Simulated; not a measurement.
# Ta2V4, r2SCAN: a self-consistent calculation at fixed positions

Program: an electronic-structure code (development build), plane waves with its own PAW datasets. The cell is strained, with displaced atoms. It was generated, and needn't be a real material.

## Input

Lengths are in Å, energies in eV and positions fractional. Keys for the starting density, mixing and convergence are left out.

```yaml
crystal:
  lattice:
    - [-0.049527, 3.628552, 3.579957]
    - [3.508295, -0.024215, 3.554646]
    - [3.530866, 3.625811, -0.046786]
  atoms:
    - { symbol: Ta, position: [0.005741, 0.001642, 0.999302] }
    - { symbol: Ta, position: [0.260715, 0.236812, 0.247196] }
    - { symbol: V, position: [0.619814, 0.616236, 0.638674] }
    - { symbol: V, position: [0.139383, 0.633291, 0.617013] }
    - { symbol: V, position: [0.605856, 0.62532, 0.136102] }
    - { symbol: V, position: [0.627757, 0.118976, 0.63622] }
kpoints:
  mp_grid: { grid: [4, 4, 4], shift: [0.5, 0.0, 0.0] }
magnetization:
  spin_polarized: false
scf:
  occupations: { method: fermi_dirac, width: 0.0436 }
  lower_state_search: "off"
hamiltonian:
  pseudopotentials: { kind: paw }
  xc: r2scan
basis:
  ecutwfc: 500
```

## Result

- Free energy: -31557.4593 eV per cell, -5259.5765 eV per atom (its zero depends on the PAW datasets)
- Energy extrapolated to zero smearing: -31557.4357 eV per cell
- Valence electrons: 78
- k-points at the start of the run: 32
- Spin: not polarised

Electrons near each atom are the smooth valence density's integral over a sphere (radii in Å: Ta 1.40, V 1.40). The spheres may overlap, only waves up to 11 Å⁻¹ are summed, and the values aren't ionic charges.

| Atom | Electrons |
|---|---|
| Ta 1 | 11.07 |
| Ta 2 | 11.09 |
| V 3 | 12.57 |
| V 4 | 12.56 |
| V 5 | 12.56 |
| V 6 | 12.55 |

Long-wave Fourier components of the smooth valence density, as its integral over the cell times exp(-iG·r), in electrons:

| h k l | d, Å | Re | Im |
|---|---|---|---|
| 1 0 0 | 4.177 | -7.65 | 3.45 |
| 0 0 1 | 4.172 | -4.96 | 5.69 |
| 0 1 0 | 4.136 | -4.40 | 5.61 |
| 1 1 1 | 4.099 | -6.35 | -5.05 |
| 1 0 1 | 3.639 | -1.43 | 0.17 |
| 1 1 0 | 3.590 | 3.09 | -0.49 |
| 0 1 1 | 3.544 | 0.72 | -0.86 |
| 0 1 -1 | 2.563 | 10.5 | -0.74 |
| 1 -1 0 | 2.549 | 10.3 | 0.50 |
| 2 1 1 | 2.548 | 10.4 | 1.23 |
| 1 0 -1 | 2.548 | 10.5 | 0.25 |
| 1 1 2 | 2.529 | 10.2 | -0.34 |
| 1 2 1 | 2.497 | 9.99 | -0.69 |
| 2 0 1 | 2.192 | 15.3 | 10.7 |

This state isn't known to be the ground state.
